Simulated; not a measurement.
# IrSi3La, r2SCAN: a self-consistent calculation at fixed positions

Program: an electronic-structure code (development build), plane waves with its own PAW datasets. The cell is disordered. It was generated, and needn't be a real material.

## Input

Lengths are in Å, energies in eV and positions fractional. Keys for the starting density, mixing and convergence are left out.

```yaml
crystal:
  lattice:
    - [4.65751, -0.50202, -0.1463]
    - [-0.267776, 3.967787, -0.292624]
    - [-0.167187, -0.296981, 5.247974]
  atoms:
    - { symbol: Ir, position: [0.695864, 0.195793, 0.534102] }
    - { symbol: Si, position: [0.794507, 0.034151, 0.02895] }
    - { symbol: Si, position: [0.478859, 0.633333, 0.273711] }
    - { symbol: Si, position: [0.189957, 0.118438, 0.329358] }
    - { symbol: La, position: [0.232631, 0.712731, 0.770778] }
kpoints:
  mp_grid: { grid: [4, 5, 4], shift: [0.5, 0.0, 0.5] }
magnetization:
  spin_polarized: false
scf:
  occupations: { method: fermi_dirac, width: 0.0114 }
  lower_state_search: "off"
hamiltonian:
  pseudopotentials: { kind: paw }
  xc: r2scan
basis:
  ecutwfc: 500
```

## Result

- Free energy: -20131.4279 eV per cell, -4026.2856 eV per atom (its zero depends on the PAW datasets)
- Energy extrapolated to zero smearing: -20131.4272 eV per cell
- Valence electrons: 40
- k-points at the start of the run: 40
- Spin: not polarised

Electrons near each atom are the smooth valence density's integral over a sphere (radii in Å: Ir 1.40, Si 1.40, La 1.40). The spheres may overlap, only waves up to 11 Å⁻¹ are summed, and the values aren't ionic charges.

| Atom | Electrons |
|---|---|
| Ir 1 | 16.06 |
| Si 2 | 3.38 |
| Si 3 | 3.63 |
| Si 4 | 3.71 |
| La 5 | 8.37 |

Long-wave Fourier components of the smooth valence density, as its integral over the cell times exp(-iG·r), in electrons:

| h k l | d, Å | Re | Im |
|---|---|---|---|
| 0 0 1 | 5.199 | -11.9 | 5.12 |
| 1 0 0 | 4.603 | -4.57 | 5.62 |
| 0 1 0 | 3.890 | 4.70 | -6.13 |
| 1 0 -1 | 3.592 | 2.72 | -9.79 |
| 0 1 -1 | 3.347 | -0.52 | 11.3 |
| 1 0 1 | 3.317 | 5.21 | -8.24 |
| 1 -1 0 | 3.276 | -13.3 | 2.48 |
| 0 1 1 | 2.926 | -4.23 | 9.23 |
| 1 -1 1 | 2.850 | 8.58 | -5.82 |
| 1 1 0 | 2.738 | 10.9 | 6.26 |
| 1 -1 -1 | 2.700 | 7.94 | 6.92 |
| 0 0 2 | 2.600 | 4.59 | -2.32 |
| 1 1 -1 | 2.583 | -2.75 | -8.04 |
| 1 0 -2 | 2.346 | -6.00 | 8.12 |

This state isn't known to be the ground state.
